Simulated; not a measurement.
# Y2B4Ru6, PBE: a self-consistent calculation at fixed positions

Program: an electronic-structure code (development build), plane waves with its own PAW datasets. The cell is strained, with displaced atoms. It was generated, and needn't be a real material.

## Input

Lengths are in Å, energies in eV and positions fractional. Keys for the starting density, mixing and convergence are left out.

```yaml
crystal:
  lattice:
    - [5.599522, 0.00448, -0.04774]
    - [-2.795882, 4.770776, 0.070109]
    - [-0.052749, 0.058993, 6.066738]
  atoms:
    - { symbol: "Y", position: [0.022838, 0.014714, 0.990239] }
    - { symbol: "Y", position: [0.970565, 0.961971, 0.502328] }
    - { symbol: B, position: [0.337417, 0.690104, 0.00081] }
    - { symbol: B, position: [0.316581, 0.639879, 0.488137] }
    - { symbol: B, position: [0.673575, 0.350198, 0.99827] }
    - { symbol: B, position: [0.687812, 0.332531, 0.484414] }
    - { symbol: Ru, position: [0.481708, 0.998142, 0.250809] }
    - { symbol: Ru, position: [0.504767, 0.02732, 0.752621] }
    - { symbol: Ru, position: [0.526664, 0.507742, 0.250787] }
    - { symbol: Ru, position: [0.517202, 0.51619, 0.733436] }
    - { symbol: Ru, position: [0.98599, 0.498265, 0.255726] }
    - { symbol: Ru, position: [0.982184, 0.506748, 0.726761] }
kpoints:
  mp_grid: { grid: [4, 4, 3], shift: [0.0, 0.5, 0.5] }
magnetization:
  spin_polarized: false
scf:
  occupations: { method: gaussian, width: 0.1822 }
  lower_state_search: "off"
hamiltonian:
  pseudopotentials: { kind: paw }
  xc: pbe
basis:
  ecutwfc: 420
```

## Result

- Free energy: -43597.4539 eV per cell, -3633.1212 eV per atom (its zero depends on the PAW datasets)
- Energy extrapolated to zero smearing: -43597.3698 eV per cell
- Valence electrons: 130
- k-points at the start of the run: 24
- Spin: not polarised

Electrons near each atom are the smooth valence density's integral over a sphere (radii in Å: Y 1.40, B 1.15, Ru 1.40). The spheres may overlap, only waves up to 11 Å⁻¹ are summed, and the values aren't ionic charges.

| Atom | Electrons |
|---|---|
| Y 1 | 8.93 |
| Y 2 | 9.03 |
| B 3 | 2.90 |
| B 4 | 3.08 |
| B 5 | 3.15 |
| B 6 | 3.45 |
| Ru 7 | 15.47 |
| Ru 8 | 15.42 |
| Ru 9 | 15.49 |
| Ru 10 | 15.42 |
| Ru 11 | 15.61 |
| Ru 12 | 15.53 |

Long-wave Fourier components of the smooth valence density, as the integral over the cell of the density times exp(-iG·r), in electrons:

| h k l | d, Å | Re | Im |
|---|---|---|---|
| 0 0 1 | 6.065 | -3.94 | 0.04 |
| 1 0 0 | 4.833 | -14.1 | 5.55 |
| 1 -1 0 | 4.825 | -14.6 | -8.68 |
| 0 1 0 | 4.772 | -15.1 | 1.49 |
| 1 -1 -1 | 3.822 | 0.64 | -1.04 |
| 1 0 -1 | 3.789 | -0.15 | -2.88 |
| 0 1 1 | 3.787 | 4.84 | -1.30 |
| 1 0 1 | 3.771 | -2.52 | -2.13 |
| 1 -1 1 | 3.732 | 0.72 | 0.89 |
| 0 1 -1 | 3.716 | 3.05 | -2.72 |
| 0 0 2 | 3.033 | -41.6 | -2.60 |
| 2 -1 0 | 2.799 | -3.43 | 2.18 |
| 1 1 0 | 2.768 | -4.61 | -3.98 |
| 1 -2 0 | 2.764 | -3.85 | -2.61 |

This state isn't known to be the ground state.
